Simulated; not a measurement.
# S4La2Rb2, RPBE: a self-consistent calculation at fixed positions

Program: an electronic-structure code (development build), plane waves with its own PAW datasets. The cell is a slab in vacuum. It was generated, and needn't be a real material.

## Input

Lengths are in Å, energies in eV and positions fractional. Keys for the starting density, mixing and convergence are left out.

```yaml
crystal:
  lattice:
    - [7.888726, 0.0, 0.0]
    - [-1.134032, -3.972397, 0.0]
    - [0.0, 0.0, 19.205476]
  atoms:
    - { symbol: S, position: [0.653645, 0.704515, 0.169443] }
    - { symbol: S, position: [0.589294, 0.126274, 0.366015] }
    - { symbol: S, position: [0.287554, 0.9432, 0.077116] }
    - { symbol: S, position: [0.170816, 0.306488, 0.254876] }
    - { symbol: La, position: [0.492081, 0.625542, 0.01371] }
    - { symbol: La, position: [0.40942, 0.031857, 0.2419] }
    - { symbol: Rb, position: [0.953906, 0.235788, 0.11097] }
    - { symbol: Rb, position: [0.873852, 0.734798, 0.300734] }
kpoints:
  mp_grid: { grid: [3, 5, 1], shift: [0.5, 0.5, 0.0] }
magnetization:
  spin_polarized: false
scf:
  occupations: { method: fermi_dirac, width: 0.1318 }
  lower_state_search: "off"
hamiltonian:
  pseudopotentials: { kind: paw }
  xc: rpbe
basis:
  ecutwfc: 420
```

## Result

- Free energy: -22698.3344 eV per cell, -2837.2918 eV per atom (its zero depends on the PAW datasets)
- Energy extrapolated to zero smearing: -22698.1515 eV per cell
- Valence electrons: 64
- k-points at the start of the run: 8
- Spin: not polarised

Electrons near each atom are the smooth valence density's integral over a sphere (radii in Å: S 1.32, La 1.40, Rb 1.40). The spheres may overlap, only waves up to 11 Å⁻¹ are summed, and the values aren't ionic charges.

| Atom | Electrons |
|---|---|
| S 1 | 5.28 |
| S 2 | 5.12 |
| S 3 | 5.30 |
| S 4 | 5.46 |
| La 5 | 8.17 |
| La 6 | 8.29 |
| Rb 7 | 7.50 |
| Rb 8 | 7.52 |

Long-wave Fourier components of the smooth valence density, as the integral over the cell of the density times exp(-iG·r), in electrons:

| h k l | d, Å | Re | Im |
|---|---|---|---|
| 0 0 1 | 19.206 | 18.9 | -43.9 |
| 0 0 2 | 9.603 | -11.4 | -9.45 |
| 1 0 0 | 7.586 | -10.2 | -0.35 |
| 1 0 1 | 7.055 | -4.22 | -2.32 |
| 1 0 -1 | 7.055 | -5.28 | -7.56 |
| 0 0 3 | 6.402 | 9.07 | 1.20 |
| 1 0 2 | 5.952 | -9.52 | -2.91 |
| 1 0 -2 | 5.952 | -0.66 | 1.60 |
| 1 0 3 | 4.892 | -2.31 | -1.09 |
| 1 0 -3 | 4.892 | -9.17 | 1.52 |
| 0 0 4 | 4.801 | 5.87 | -11.0 |
| 1 0 4 | 4.057 | -9.60 | -14.9 |
| 1 0 -4 | 4.057 | -6.46 | -4.34 |
| 1 -1 0 | 3.999 | 2.39 | 1.44 |

This state isn't known to be the ground state.
